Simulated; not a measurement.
# Re2Sb4Mn2, a composed functional: a self-consistent calculation at fixed positions

Program: an electronic-structure code (development build), plane waves with its own PAW datasets. The cell is a known structure type with other elements put in, at an estimated volume. It was generated, and needn't be a real material.

## Input

Lengths are in Å, energies in eV and positions fractional. Keys for the starting density, mixing and convergence are left out.

```yaml
crystal:
  lattice:
    - [3.97393, 0.0, 0.0]
    - [0.0, 3.97393, 0.0]
    - [0.0, 0.0, 9.73965]
  atoms:
    - { symbol: Re, position: [0.25, 0.25, 0.2651] }
    - { symbol: Re, position: [0.75, 0.75, 0.7349] }
    - { symbol: Sb, position: [0.25, 0.25, 0.8148] }
    - { symbol: Sb, position: [0.75, 0.75, 0.1852] }
    - { symbol: Mn, position: [0.75, 0.25, 0.0] }
    - { symbol: Mn, position: [0.25, 0.75, 0.0] }
    - { symbol: Sb, position: [0.75, 0.25, 0.5] }
    - { symbol: Sb, position: [0.25, 0.75, 0.5] }
kpoints:
  mp_grid: { grid: [5, 5, 2], shift: [0.5, 0.5, 0.5] }
magnetization:
  spin_polarized: false
scf:
  occupations: { method: fermi_dirac }
  lower_state_search: "off"
hamiltonian:
  pseudopotentials: { kind: paw }
  xc: { exchange: r2scan, correlation: pbe }
basis:
  ecutwfc: 500
```

## Result

- Free energy: -55549.6339 eV per cell, -6943.7042 eV per atom (its zero depends on the PAW datasets)
- Energy extrapolated to zero smearing: -55549.4322 eV per cell
- Valence electrons: 120
- k-points at the start of the run: 6
- Spin: not polarised

Electrons near each atom are the smooth valence density's integral over a sphere (radii in Å: Re 1.40, Sb 1.40, Mn 1.40). The spheres may overlap, only waves up to 11 Å⁻¹ are summed, and the values aren't ionic charges.

| Atom | Electrons |
|---|---|
| Re 1 | 13.38 |
| Re 2 | 13.38 |
| Sb 3 | 13.26 |
| Sb 4 | 13.26 |
| Mn 5 | 14.42 |
| Mn 6 | 14.42 |
| Sb 7 | 13.28 |
| Sb 8 | 13.28 |

Long-wave Fourier components of the smooth valence density, as its integral over the cell times exp(-iG·r), in electrons:

| h k l | d, Å | Re | Im |
|---|---|---|---|
| 0 0 1 | 9.740 | 9.21 | 0.00 |
| 0 0 2 | 4.870 | 10.0 | 0.00 |
| 0 1 1 | 3.679 | -0.91 | 0.00 |
| 0 1 -1 | 3.679 | 0.91 | 0.00 |
| 1 0 1 | 3.679 | -0.91 | 0.00 |
| 1 0 -1 | 3.679 | 0.91 | 0.00 |
| 0 0 3 | 3.247 | -9.62 | 0.00 |
| 0 1 2 | 3.079 | 16.4 | 0.00 |
| 0 1 -2 | 3.079 | -16.4 | 0.00 |
| 1 0 2 | 3.079 | 16.4 | 0.00 |
| 1 0 -2 | 3.079 | -16.4 | 0.00 |
| 1 1 0 | 2.810 | 4.78 | 0.00 |
| 1 -1 0 | 2.810 | -4.78 | 0.00 |
| 1 1 1 | 2.700 | -1.91 | 0.00 |

This state isn't known to be the ground state.
